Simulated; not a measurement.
# Ge2W, PBEsol +U with spin-orbit coupling: a self-consistent calculation at fixed positions

Program: an electronic-structure code (development build), plane waves with its own PAW datasets. The cell matches entry 1533014 of the Crystallography Open Database, at 0.973 times its volume per atom.

## Input

Lengths are in Å, energies in eV and positions fractional. Keys for the starting density, mixing and convergence are left out.

```yaml
crystal:
  lattice:
    - [0.0, 3.289625, 0.0]
    - [3.289625, 0.0, 0.0]
    - [1.644813, 1.644813, -4.058525]
  atoms:
    - { symbol: Ge, position: [0.3333, 0.3333, 0.3334] }
    - { symbol: Ge, position: [0.6667, 0.6667, 0.6666] }
    - { symbol: W, position: [0.0, 0.0, 0.0] }
kpoints:
  mp_grid: { grid: [6, 6, 5], shift: [0.0, 0.0, 0.5] }
magnetization:
  noncollinear: true
  spin_orbit: true
scf:
  occupations: { method: cold, width: 0.0123 }
hamiltonian:
  pseudopotentials: { kind: paw_fr }
  xc: pbesol
  hubbard:
    projectors: all-electron-ortho-atomic
    sites: [{ species: W, l: d, u: 1.8, j: 0.73 }]
    double_counting: amf
basis:
  ecutwfc: 420
```

## Result

- Free energy: -18787.9691 eV per cell, -6262.6564 eV per atom (its zero depends on the PAW datasets)
- Energy extrapolated to zero smearing: -18787.9691 eV per cell
- Valence electrons: 42
- k-points at the start of the run: 55
- Spin: spinor wavefunctions, with every site's spin moment under 0.01 μB

Electrons near each atom are the smooth valence density's integral over a sphere (radii in Å: Ge 1.40, W 1.40). The spheres may overlap, only waves up to 11 Å⁻¹ are summed, and the values aren't ionic charges.

| Atom | Electrons |
|---|---|
| Ge 1 | 13.43 |
| Ge 2 | 13.43 |
| W 3 | 12.60 |

Eigenvalues of the Hubbard occupation matrices (spin and orbital together):

- W 3 5d: 0.45 0.45 0.47 0.47 0.54 0.54 0.61 0.61 0.61 0.61

Long-wave Fourier components of the smooth valence density, as its integral over the cell times exp(-iG·r), in electrons:

| h k l | d, Å | Re | Im |
|---|---|---|---|
| 0 0 1 | 4.059 | -1.49 | 0.00 |
| 0 1 0 | 3.049 | -2.25 | 0.00 |
| 0 1 1 | 3.049 | -2.25 | 0.00 |
| 1 0 0 | 3.049 | -2.25 | 0.00 |
| 1 0 1 | 3.049 | -2.25 | 0.00 |
| 1 1 1 | 2.326 | 21.5 | 0.00 |
| 1 -1 0 | 2.326 | 21.5 | 0.00 |
| 0 1 2 | 2.090 | 19.3 | 0.00 |
| 0 1 -1 | 2.090 | 19.3 | 0.00 |
| 1 0 2 | 2.090 | 19.3 | 0.00 |
| 1 0 -1 | 2.090 | 19.3 | 0.00 |
| 0 0 2 | 2.029 | -3.50 | 0.00 |
| 1 1 0 | 2.018 | -3.42 | 0.00 |
| 1 1 2 | 2.018 | -3.42 | 0.00 |

This state isn't known to be the ground state.
